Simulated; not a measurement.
# La4Au2Ge4O2, PBE with spin-orbit coupling: a self-consistent calculation at fixed positions

Program: an electronic-structure code (development build), plane waves with its own PAW datasets. The cell is a known structure type with other elements put in, then strained and with its atoms displaced. It was generated, and needn't be a real material.

## Input

Lengths are in Å, energies in eV and positions fractional. Keys for the starting density, mixing and convergence are left out.

```yaml
crystal:
  lattice:
    - [-0.026492, 4.278724, 0.023857]
    - [7.6656, -2.186632, 0.255351]
    - [-1.294521, 2.103345, -7.46595]
  atoms:
    - { symbol: La, position: [0.156805, 0.939548, 0.677541] }
    - { symbol: La, position: [0.892365, 0.048206, 0.308412] }
    - { symbol: La, position: [0.156267, 0.624692, 0.251726] }
    - { symbol: La, position: [0.809318, 0.410108, 0.74999] }
    - { symbol: Au, position: [0.407138, 0.701126, 0.865066] }
    - { symbol: Au, position: [0.597674, 0.314758, 0.12811] }
    - { symbol: Ge, position: [0.115115, 0.279284, 0.978979] }
    - { symbol: Ge, position: [0.853051, 0.710381, 0.042946] }
    - { symbol: Ge, position: [0.537988, 0.65633, 0.541478] }
    - { symbol: Ge, position: [0.424481, 0.348481, 0.450233] }
    - { symbol: O, position: [0.267072, 0.939926, 0.355925] }
    - { symbol: O, position: [0.728639, 0.056193, 0.603588] }
kpoints:
  mp_grid: { grid: [5, 3, 3], shift: [0.0, 0.0, 0.0] }
magnetization:
  noncollinear: true
  spin_orbit: true
scf:
  occupations: { method: fermi_dirac }
hamiltonian:
  pseudopotentials: { kind: paw_fr }
  xc: pbe
basis:
  ecutwfc: 420
```

## Result

- Free energy: -69719.5390 eV per cell, -5809.9616 eV per atom (its zero depends on the PAW datasets)
- Energy extrapolated to zero smearing: -69719.4299 eV per cell
- Valence electrons: 150
- k-points at the start of the run: 23
- Spin: spinor wavefunctions, with every site's spin moment under 0.01 μB

Electrons near each atom are the smooth valence density's integral over a sphere (radii in Å: La 1.40, Au 1.40, Ge 1.40, O 0.95). The spheres may overlap, only waves up to 11 Å⁻¹ are summed, and the values aren't ionic charges.

| Atom | Electrons |
|---|---|
| La 1 | 8.28 |
| La 2 | 8.42 |
| La 3 | 8.44 |
| La 4 | 8.32 |
| Au 5 | 18.15 |
| Au 6 | 18.20 |
| Ge 7 | 13.33 |
| Ge 8 | 13.34 |
| Ge 9 | 13.32 |
| Ge 10 | 13.24 |
| O 11 | 5.71 |
| O 12 | 5.67 |

Long-wave Fourier components of the smooth valence density, as its integral over the cell times exp(-iG·r), in electrons:

| h k l | d, Å | Re | Im |
|---|---|---|---|
| 0 1 0 | 7.497 | -18.9 | 3.03 |
| 0 0 1 | 7.428 | 8.57 | -3.30 |
| 0 1 -1 | 5.912 | 2.76 | -0.63 |
| 0 1 1 | 4.810 | -27.0 | -1.56 |
| 1 -1 1 | 4.025 | -27.2 | -5.41 |
| 1 0 0 | 4.021 | -17.1 | -1.23 |
| 1 -1 0 | 3.934 | 13.0 | -0.12 |
| 1 0 1 | 3.885 | 19.5 | 0.56 |
| 0 2 0 | 3.748 | -29.6 | 1.22 |
| 0 0 2 | 3.714 | 17.3 | -2.37 |
| 0 2 -1 | 3.659 | -39.1 | -0.22 |
| 0 1 -2 | 3.635 | -3.66 | -4.46 |
| 1 -2 1 | 3.283 | 15.4 | 2.89 |
| 1 0 -1 | 3.267 | 13.0 | 6.43 |

This state isn't known to be the ground state.
